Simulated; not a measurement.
# Ru2F6, a composed functional: a self-consistent calculation at fixed positions

Program: an electronic-structure code (development build), plane waves with its own PAW datasets. The cell is strained, with displaced atoms. It was generated, and needn't be a real material.

## Input

Lengths are in Å, energies in eV and positions fractional. Keys for the starting density, mixing and convergence are left out.

```yaml
crystal:
  lattice:
    - [0.009504, -2.759715, 4.041782]
    - [2.308877, -1.668514, -4.085954]
    - [3.145404, 1.646177, 4.083264]
  atoms:
    - { symbol: Ru, position: [0.995748, 0.995461, 0.993965] }
    - { symbol: Ru, position: [0.500974, 0.499047, 0.491885] }
    - { symbol: F, position: [0.408482, 0.909851, 0.758864] }
    - { symbol: F, position: [0.090079, 0.258772, 0.76234] }
    - { symbol: F, position: [0.739237, 0.596456, 0.755838] }
    - { symbol: F, position: [0.600825, 0.118284, 0.265255] }
    - { symbol: F, position: [0.890332, 0.736159, 0.25006] }
    - { symbol: F, position: [0.262536, 0.405248, 0.248826] }
kpoints:
  mp_grid: { grid: [5, 4, 4], shift: [0.5, 0.5, 0.0] }
magnetization:
  spin_polarized: false
scf:
  occupations: { method: fermi_dirac, width: 0.0562 }
  lower_state_search: "off"
hamiltonian:
  pseudopotentials: { kind: paw }
  xc: { exchange: { slater: 0.7, rpbe: 0.3 }, correlation: lyp }
total_charge: 2
basis:
  ecutwfc: 420
```

## Result

- Free energy: -16289.2379 eV per cell, -2036.1547 eV per atom (its zero depends on the PAW datasets)
- Energy extrapolated to zero smearing: -16289.1941 eV per cell
- Valence electrons: 72
- k-points at the start of the run: 40
- Spin: not polarised

Electrons near each atom are the smooth valence density's integral over a sphere (radii in Å: Ru 1.40, F 0.96). The spheres may overlap, only waves up to 11 Å⁻¹ are summed, and the values aren't ionic charges.

| Atom | Electrons |
|---|---|
| Ru 1 | 14.91 |
| Ru 2 | 15.24 |
| F 3 | 6.58 |
| F 4 | 6.58 |
| F 5 | 6.59 |
| F 6 | 6.62 |
| F 7 | 6.60 |
| F 8 | 6.60 |

Long-wave Fourier components of the smooth valence density, as its integral over the cell times exp(-iG·r), in electrons:

| h k l | d, Å | Re | Im |
|---|---|---|---|
| 0 0 1 | 4.608 | 0.52 | -0.14 |
| 0 1 0 | 4.153 | -1.28 | -0.55 |
| 1 0 0 | 4.078 | -1.05 | 1.27 |
| 1 -1 1 | 4.069 | -0.76 | -0.24 |
| 0 1 -1 | 3.674 | 23.1 | -1.27 |
| 1 0 1 | 3.640 | 23.6 | 0.85 |
| 1 -1 0 | 3.626 | 23.1 | -0.56 |
| 0 1 1 | 2.711 | 14.8 | 1.99 |
| 1 -1 2 | 2.683 | 14.8 | 0.84 |
| 1 0 -1 | 2.682 | 15.7 | -1.31 |
| 1 1 0 | 2.499 | 1.80 | 0.34 |
| 1 -2 1 | 2.490 | 1.82 | -0.05 |
| 2 -1 1 | 2.447 | 0.73 | 0.88 |
| 0 1 -2 | 2.329 | 0.28 | 0.07 |

This state isn't known to be the ground state.
